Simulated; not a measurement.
# Sb2Na6, a composed functional: a self-consistent calculation at fixed positions

Program: an electronic-structure code (development build), plane waves with its own PAW datasets. The cell is a known structure type with other elements put in, at an estimated volume, with no exact symmetry. It was generated, and needn't be a real material.

## Input

Lengths are in Å, energies in eV and positions fractional. Keys for the starting density, mixing and convergence are left out.

```yaml
crystal:
  lattice:
    - [5.26043857, 0.06433226, 0.12249725]
    - [-2.57450601, 4.50568639, -0.02577698]
    - [0.21638695, 0.07235405, 9.25286252]
  atoms:
    - { symbol: Sb, position: [0.342009, 0.667086, 0.24822] }
    - { symbol: Sb, position: [0.672391, 0.318074, 0.748131] }
    - { symbol: Na, position: [0.992271, 0.000897, 0.253855] }
    - { symbol: Na, position: [0.004315, 0.001834, 0.748874] }
    - { symbol: Na, position: [0.346513, 0.675765, 0.579012] }
    - { symbol: Na, position: [0.676389, 0.332749, 0.085941] }
    - { symbol: Na, position: [0.349515, 0.67677, 0.910362] }
    - { symbol: Na, position: [0.674313, 0.347536, 0.418511] }
kpoints:
  mp_grid: { grid: [4, 4, 2], shift: [0.0, 0.0, 0.0] }
magnetization:
  spin_polarized: false
scf:
  occupations: { method: fermi_dirac, width: 0.056 }
  lower_state_search: "off"
hamiltonian:
  pseudopotentials: { kind: paw }
  xc: { exchange: rpw86, correlation: pbe }
basis:
  ecutwfc: 420
```

## Result

- Free energy: -22045.2822 eV per cell, -2755.6603 eV per atom (its zero depends on the PAW datasets)
- Energy extrapolated to zero smearing: -22045.2820 eV per cell
- Valence electrons: 84
- k-points at the start of the run: 20
- Spin: not polarised

Electrons near each atom are the smooth valence density's integral over a sphere (radii in Å: Sb 1.40, Na 1.40). The spheres may overlap, only waves up to 11 Å⁻¹ are summed, and the values aren't ionic charges.

| Atom | Electrons |
|---|---|
| Sb 1 | 13.19 |
| Sb 2 | 13.20 |
| Na 3 | 8.33 |
| Na 4 | 8.34 |
| Na 5 | 8.28 |
| Na 6 | 8.27 |
| Na 7 | 8.27 |
| Na 8 | 8.28 |

Long-wave Fourier components of the smooth valence density, as its integral over the cell times exp(-iG·r), in electrons:

| h k l | d, Å | Re | Im |
|---|---|---|---|
| 0 0 1 | 9.245 | -0.69 | 0.05 |
| 0 0 2 | 4.622 | -24.2 | 0.00 |
| 1 0 0 | 4.595 | -12.6 | 1.86 |
| 0 1 0 | 4.537 | -10.6 | 0.14 |
| 1 -1 0 | 4.501 | -12.3 | 1.80 |
| 1 0 1 | 4.196 | -6.24 | -0.09 |
| 1 -1 1 | 4.099 | 5.85 | -1.01 |
| 0 1 1 | 4.097 | 7.44 | 1.36 |
| 0 1 -1 | 4.049 | -6.40 | -1.77 |
| 1 0 -1 | 4.038 | 5.78 | 0.08 |
| 1 -1 -1 | 3.996 | -6.71 | 1.89 |
| 1 0 2 | 3.340 | -10.5 | 0.13 |
| 1 -1 2 | 3.278 | -10.6 | -0.18 |
| 0 1 2 | 3.262 | -12.7 | 0.68 |

This state isn't known to be the ground state.
